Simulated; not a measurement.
# P8Pa6, PBE: a self-consistent calculation at fixed positions

Program: an electronic-structure code (development build), plane waves with its own PAW datasets. The cell matches entry 1539336 of the Crystallography Open Database, at 1.045 times its volume per atom.

## Input

Lengths are in Å, energies in eV and positions fractional. Keys for the starting density, mixing and convergence are left out.

```yaml
crystal:
  lattice:
    - [-4.181687, 4.181687, 4.181687]
    - [4.181687, -4.181687, 4.181687]
    - [4.181687, 4.181687, -4.181687]
  atoms:
    - { symbol: P, position: [0.166, 0.166, 0.166] }
    - { symbol: P, position: [0.834, 0.5, 0.0] }
    - { symbol: P, position: [0.5, 0.0, 0.334] }
    - { symbol: P, position: [0.0, 0.834, 0.5] }
    - { symbol: P, position: [0.334, 0.5, 0.0] }
    - { symbol: P, position: [0.666, 0.666, 0.666] }
    - { symbol: P, position: [0.0, 0.334, 0.5] }
    - { symbol: P, position: [0.5, 0.0, 0.834] }
    - { symbol: Pa, position: [0.25, 0.625, 0.375] }
    - { symbol: Pa, position: [0.375, 0.25, 0.625] }
    - { symbol: Pa, position: [0.75, 0.875, 0.125] }
    - { symbol: Pa, position: [0.125, 0.75, 0.875] }
    - { symbol: Pa, position: [0.625, 0.375, 0.25] }
    - { symbol: Pa, position: [0.875, 0.125, 0.75] }
kpoints:
  mp_grid: { grid: [3, 3, 3], shift: [0.0, 0.0, 0.0] }
magnetization:
  spin_polarized: false
scf:
  occupations: { method: fermi_dirac }
  lower_state_search: "off"
hamiltonian:
  pseudopotentials: { kind: paw }
  xc: pbe
basis:
  ecutwfc: 420
```

## Result

- Free energy: -87950.3268 eV per cell, -6282.1662 eV per atom (its zero depends on the PAW datasets)
- Energy extrapolated to zero smearing: -87949.9874 eV per cell
- Valence electrons: 118
- k-points at the start of the run: 4
- Spin: not polarised

Electrons near each atom are the smooth valence density's integral over a sphere (radii in Å: P 1.39, Pa 1.40). The spheres may overlap, only waves up to 11 Å⁻¹ are summed, and the values aren't ionic charges.

| Atom | Electrons |
|---|---|
| P 1 | 4.70 |
| P 2 | 4.70 |
| P 3 | 4.70 |
| P 4 | 4.70 |
| P 5 | 4.70 |
| P 6 | 4.70 |
| P 7 | 4.70 |
| P 8 | 4.70 |
| Pa 9 | 9.70 |
| Pa 10 | 9.70 |
| Pa 11 | 9.70 |
| Pa 12 | 9.70 |
| Pa 13 | 9.70 |
| Pa 14 | 9.70 |

Long-wave Fourier components of the smooth valence density, as the integral over the cell of the density times exp(-iG·r), in electrons:

| h k l | d, Å | Re | Im |
|---|---|---|---|
| 0 2 -1 | 3.414 | -4.58 | 12.2 |
| 1 1 0 | 3.414 | 4.58 | 12.2 |
| 1 1 -2 | 3.414 | -4.58 | -12.2 |
| 2 0 -1 | 3.414 | 4.58 | -12.2 |
| 0 1 1 | 3.414 | 4.58 | 12.2 |
| 0 1 -2 | 3.414 | 4.58 | 12.2 |
| 1 0 1 | 3.414 | 4.58 | 12.2 |
| 1 0 -2 | 3.414 | -4.58 | -12.2 |
| 1 -2 0 | 3.414 | 4.58 | 12.2 |
| 1 -2 1 | 3.414 | -4.58 | -12.2 |
| 2 -1 0 | 3.414 | -4.58 | 12.2 |
| 2 -1 -1 | 3.414 | -4.58 | 12.2 |
| 0 0 2 | 2.957 | -5.44 | 0.00 |
| 0 2 0 | 2.957 | -5.44 | 0.00 |

This state isn't known to be the ground state.
